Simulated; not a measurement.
# As4Sn2, PBE0: a self-consistent calculation at fixed positions

Program: an electronic-structure code (development build), plane waves with its own PAW datasets. The cell is a known structure type with other elements put in, at an estimated volume. It was generated, and needn't be a real material.

## Input

Lengths are in Å, energies in eV and positions fractional. Keys for the starting density, mixing and convergence are left out.

```yaml
crystal:
  lattice:
    - [4.024402, 0.0, 0.0]
    - [0.0, 4.024402, 0.0]
    - [0.0, 0.0, 8.24252]
  atoms:
    - { symbol: As, position: [0.0, 0.5, 0.33] }
    - { symbol: As, position: [0.5, 0.0, 0.67] }
    - { symbol: As, position: [0.0, 0.0, 0.0] }
    - { symbol: As, position: [0.5, 0.5, 0.0] }
    - { symbol: Sn, position: [0.0, 0.5, 0.735] }
    - { symbol: Sn, position: [0.5, 0.0, 0.265] }
kpoints:
  mp_grid: { grid: [3, 3, 1], shift: [0, 0, 0] }
magnetization:
  spin_polarized: false
scf:
  occupations: { method: gaussian, width: 0.2108 }
hamiltonian:
  pseudopotentials: { kind: paw }
  xc: pbe0
basis:
  ecutwfc: 420
```

## Result

The hybrid ran on the mesh above. Its free energy and density were then corrected to a 5×5×3 mesh, by adding the change that a PBE run showed between the two meshes.

- Free energy: -31481.1965 eV per cell, -5246.8661 eV per atom (its zero depends on the PAW datasets)
- Valence electrons: 88
- k-points at the start of the run: 3
- Spin: not polarised

Electrons near each atom are the smooth valence density's integral over a sphere (radii in Å: As 1.40, Sn 1.40). The spheres may overlap, only waves up to 11 Å⁻¹ are summed, and the values aren't ionic charges.

| Atom | Electrons |
|---|---|
| As 1 | 13.81 |
| As 2 | 13.81 |
| As 3 | 13.87 |
| As 4 | 13.87 |
| Sn 5 | 12.13 |
| Sn 6 | 12.13 |

Long-wave Fourier components of the smooth valence density, as its integral over the cell times exp(-iG·r), in electrons:

| h k l | d, Å | Re | Im |
|---|---|---|---|
| 0 0 1 | 8.242 | 12.1 | 0.00 |
| 0 0 2 | 4.121 | -8.93 | 0.00 |
| 0 1 1 | 3.616 | 0.00 | 0.97 |
| 0 1 -1 | 3.616 | 0.00 | -0.97 |
| 1 0 1 | 3.616 | 0.00 | -0.97 |
| 1 0 -1 | 3.616 | 0.00 | 0.97 |
| 0 1 2 | 2.879 | 0.00 | -13.5 |
| 0 1 -2 | 2.879 | 0.00 | 13.5 |
| 1 0 2 | 2.879 | 0.00 | 13.5 |
| 1 0 -2 | 2.879 | 0.00 | -13.5 |
| 1 1 0 | 2.846 | -15.4 | 0.00 |
| 1 -1 0 | 2.846 | -15.4 | 0.00 |
| 0 0 3 | 2.748 | 41.8 | 0.00 |
| 1 1 1 | 2.690 | 28.7 | 0.00 |

This state isn't known to be the ground state.
